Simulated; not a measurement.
# S2Au3I, PBE: a self-consistent calculation at fixed positions

Program: an electronic-structure code (development build), plane waves with its own PAW datasets. The cell is a known structure type with other elements put in, at an estimated volume. It was generated, and needn't be a real material.

## Input

Lengths are in Å, energies in eV and positions fractional. Keys for the starting density, mixing and convergence are left out.

```yaml
crystal:
  lattice:
    - [6.180666, 0.0, 0.0]
    - [-3.090333, 5.352615, 0.0]
    - [0.0, 0.0, 5.070702]
  atoms:
    - { symbol: S, position: [0.6667, 0.3333, 0.293] }
    - { symbol: S, position: [0.3333, 0.6667, 0.707] }
    - { symbol: Au, position: [0.5, 0.0, 0.0] }
    - { symbol: Au, position: [0.0, 0.5, 0.0] }
    - { symbol: Au, position: [0.5, 0.5, 0.0] }
    - { symbol: I, position: [0.0, 0.0, 0.5] }
kpoints:
  mp_grid: { grid: [4, 4, 4], shift: [0.0, 0.0, 0.5] }
magnetization:
  spin_polarized: false
scf:
  occupations: { method: fermi_dirac }
  lower_state_search: "off"
hamiltonian:
  pseudopotentials: { kind: paw }
  xc: pbe
basis:
  ecutwfc: 420
```

## Result

- Free energy: -48764.0041 eV per cell, -8127.3340 eV per atom (its zero depends on the PAW datasets)
- Energy extrapolated to zero smearing: -48763.8834 eV per cell
- Valence electrons: 86
- k-points at the start of the run: 20
- Spin: not polarised

Electrons near each atom are the smooth valence density's integral over a sphere (radii in Å: S 1.32, Au 1.40, I 1.40). The spheres may overlap, only waves up to 11 Å⁻¹ are summed, and the values aren't ionic charges.

| Atom | Electrons |
|---|---|
| S 1 | 5.48 |
| S 2 | 5.48 |
| Au 3 | 17.86 |
| Au 4 | 17.86 |
| Au 5 | 17.86 |
| I 6 | 14.94 |

Long-wave Fourier components of the smooth valence density, as its integral over the cell times exp(-iG·r), in electrons:

| h k l | d, Å | Re | Im |
|---|---|---|---|
| 1 0 0 | 5.353 | -6.49 | 0.00 |
| 0 1 0 | 5.353 | -6.49 | 0.00 |
| 1 -1 0 | 5.353 | -6.49 | 0.00 |
| 0 0 1 | 5.071 | 31.1 | 0.00 |
| 1 0 1 | 3.681 | -18.7 | 0.00 |
| 1 0 -1 | 3.681 | -30.0 | 0.00 |
| 0 1 1 | 3.681 | -30.0 | 0.00 |
| 0 1 -1 | 3.681 | -18.7 | 0.00 |
| 1 -1 1 | 3.681 | -30.0 | 0.00 |
| 1 -1 -1 | 3.681 | -18.7 | 0.00 |
| 1 1 0 | 3.090 | 3.73 | 0.00 |
| 2 -1 0 | 3.090 | 3.73 | 0.00 |
| 1 -2 0 | 3.090 | 3.73 | 0.00 |
| 2 0 0 | 2.676 | 38.5 | 0.00 |

This state isn't known to be the ground state.
